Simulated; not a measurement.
# Hg6S4Cl4Br, a composed functional: a self-consistent calculation at fixed positions

Program: an electronic-structure code (development build), plane waves with its own PAW datasets. The cell is a crystal's, with a point defect. It was generated, and needn't be a real material.

## Input

Lengths are in Å, energies in eV and positions fractional. Keys for the starting density, mixing and convergence are left out.

```yaml
crystal:
  lattice:
    - [-4.481886, 4.458203, 4.454925]
    - [4.492151, -4.47927, 4.486257]
    - [4.509832, 4.507216, -4.475992]
  atoms:
    - { symbol: Hg, position: [0.263568, 0.556239, 0.3122] }
    - { symbol: Hg, position: [0.753307, 0.948364, 0.208736] }
    - { symbol: Hg, position: [0.302639, 0.236803, 0.565102] }
    - { symbol: Hg, position: [0.186906, 0.743385, 0.937688] }
    - { symbol: Hg, position: [0.544395, 0.297261, 0.235025] }
    - { symbol: Hg, position: [0.939423, 0.216877, 0.752563] }
    - { symbol: S, position: [0.55233, 0.553965, 0.530369] }
    - { symbol: S, position: [0.502324, 0.000533, 0.969914] }
    - { symbol: S, position: [0.955846, 0.503247, 0.995048] }
    - { symbol: S, position: [0.986441, 0.955708, 0.502209] }
    - { symbol: Cl, position: [0.027509, 0.023634, 0.016352] }
    - { symbol: Cl, position: [0.516128, 0.018838, 0.482025] }
    - { symbol: Cl, position: [0.458364, 0.491426, 0.003249] }
    - { symbol: Cl, position: [0.010249, 0.483725, 0.510221] }
    - { symbol: Br, position: [0.646098, 0.866368, 0.766578] }
kpoints:
  mp_grid: { grid: [3, 3, 3], shift: [0.0, 0.5, 0.5] }
magnetization:
  spin_polarized: false
scf:
  occupations: { method: fermi_dirac }
  lower_state_search: "off"
hamiltonian:
  pseudopotentials: { kind: paw }
  xc: { exchange: r2scan, correlation: pbe }
total_charge: -2
basis:
  ecutwfc: 500
```

## Result

- Free energy: -93690.4267 eV per cell, -6246.0284 eV per atom (its zero depends on the PAW datasets)
- Energy extrapolated to zero smearing: -93690.3448 eV per cell
- Valence electrons: 181
- k-points at the start of the run: 14
- Spin: not polarised

Electrons near each atom are the smooth valence density's integral over a sphere (radii in Å: Hg 1.40, S 1.32, Cl 1.28, Br 1.40). The spheres may overlap, only waves up to 11 Å⁻¹ are summed, and the values aren't ionic charges.

| Atom | Electrons |
|---|---|
| Hg 1 | 18.64 |
| Hg 2 | 18.64 |
| Hg 3 | 18.62 |
| Hg 4 | 18.65 |
| Hg 5 | 18.74 |
| Hg 6 | 18.65 |
| S 7 | 5.63 |
| S 8 | 5.58 |
| S 9 | 5.47 |
| S 10 | 5.45 |
| Cl 11 | 6.34 |
| Cl 12 | 6.30 |
| Cl 13 | 6.27 |
| Cl 14 | 6.26 |
| Br 15 | 6.60 |

Long-wave Fourier components of the smooth valence density, as its integral over the cell times exp(-iG·r), in electrons:

| h k l | d, Å | Re | Im |
|---|---|---|---|
| 0 0 1 | 6.372 | 0.37 | -12.9 |
| 0 1 0 | 6.351 | 3.22 | -17.7 |
| 0 1 -1 | 6.346 | 1.20 | 17.0 |
| 1 0 -1 | 6.336 | 3.19 | -21.1 |
| 1 -1 0 | 6.333 | -0.56 | 25.4 |
| 1 0 0 | 6.316 | -4.04 | -16.0 |
| 1 -1 -1 | 4.501 | -16.8 | 1.57 |
| 1 -1 1 | 4.483 | -22.6 | -6.02 |
| 1 1 -1 | 4.471 | -21.3 | 8.51 |
| 1 0 -2 | 3.676 | -11.8 | -39.3 |
| 0 1 1 | 3.676 | 13.0 | 30.7 |
| 0 1 -2 | 3.673 | 20.8 | 31.0 |
| 1 -2 0 | 3.666 | 21.9 | 29.4 |
| 1 0 1 | 3.664 | 14.7 | 32.8 |

This state isn't known to be the ground state.
